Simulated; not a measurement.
# SrGe2Au2, PBE: a self-consistent calculation at fixed positions

Program: an electronic-structure code (development build), plane waves with its own PAW datasets. The cell is strained, with displaced atoms. It was generated, and needn't be a real material.

## Input

Lengths are in Å, energies in eV and positions fractional. Keys for the starting density, mixing and convergence are left out.

```yaml
crystal:
  lattice:
    - [0.000472, 4.56403, -0.002978]
    - [4.564666, 0.000472, 0.003345]
    - [2.278731, 2.285669, -5.24564]
  atoms:
    - { symbol: Sr, position: [0.96557, 0.042352, 0.977832] }
    - { symbol: Ge, position: [0.419743, 0.411006, 0.238878] }
    - { symbol: Ge, position: [0.611597, 0.619328, 0.728783] }
    - { symbol: Au, position: [0.764065, 0.254009, 0.502481] }
    - { symbol: Au, position: [0.25035, 0.786366, 0.491892] }
kpoints:
  mp_grid: { grid: [4, 4, 4], shift: [0.5, 0.5, 0.5] }
magnetization:
  spin_polarized: false
scf:
  occupations: { method: fermi_dirac, width: 0.0435 }
  lower_state_search: "off"
hamiltonian:
  pseudopotentials: { kind: paw }
  xc: pbe
basis:
  ecutwfc: 420
```

## Result

- Free energy: -38435.0661 eV per cell, -7687.0132 eV per atom (its zero depends on the PAW datasets)
- Energy extrapolated to zero smearing: -38435.0566 eV per cell
- Valence electrons: 76
- k-points at the start of the run: 32
- Spin: not polarised

Electrons near each atom are the smooth valence density's integral over a sphere (radii in Å: Sr 1.40, Ge 1.40, Au 1.40). The spheres may overlap, only waves up to 11 Å⁻¹ are summed, and the values aren't ionic charges.

| Atom | Electrons |
|---|---|
| Sr 1 | 8.04 |
| Ge 2 | 12.93 |
| Ge 3 | 13.04 |
| Au 4 | 17.96 |
| Au 5 | 17.95 |

Long-wave Fourier components of the smooth valence density, as its integral over the cell times exp(-iG·r), in electrons:

| h k l | d, Å | Re | Im |
|---|---|---|---|
| 0 0 1 | 5.246 | -25.5 | 0.39 |
| 0 1 0 | 4.188 | -8.79 | -0.35 |
| 1 0 1 | 4.187 | -8.52 | 2.26 |
| 0 1 1 | 4.183 | -8.88 | -0.67 |
| 1 0 0 | 4.183 | -11.1 | 3.15 |
| 1 1 1 | 3.228 | -0.83 | 2.56 |
| 1 -1 0 | 3.227 | -0.12 | 0.24 |
| 0 1 -1 | 2.778 | 12.3 | -3.50 |
| 1 0 2 | 2.778 | 21.7 | 3.60 |
| 1 0 -1 | 2.774 | 14.6 | -1.83 |
| 0 1 2 | 2.774 | 20.0 | 1.62 |
| 1 -1 1 | 2.751 | 23.0 | 4.34 |
| 1 1 0 | 2.749 | 30.8 | -4.99 |
| 1 1 2 | 2.749 | 18.6 | -2.08 |

This state isn't known to be the ground state.
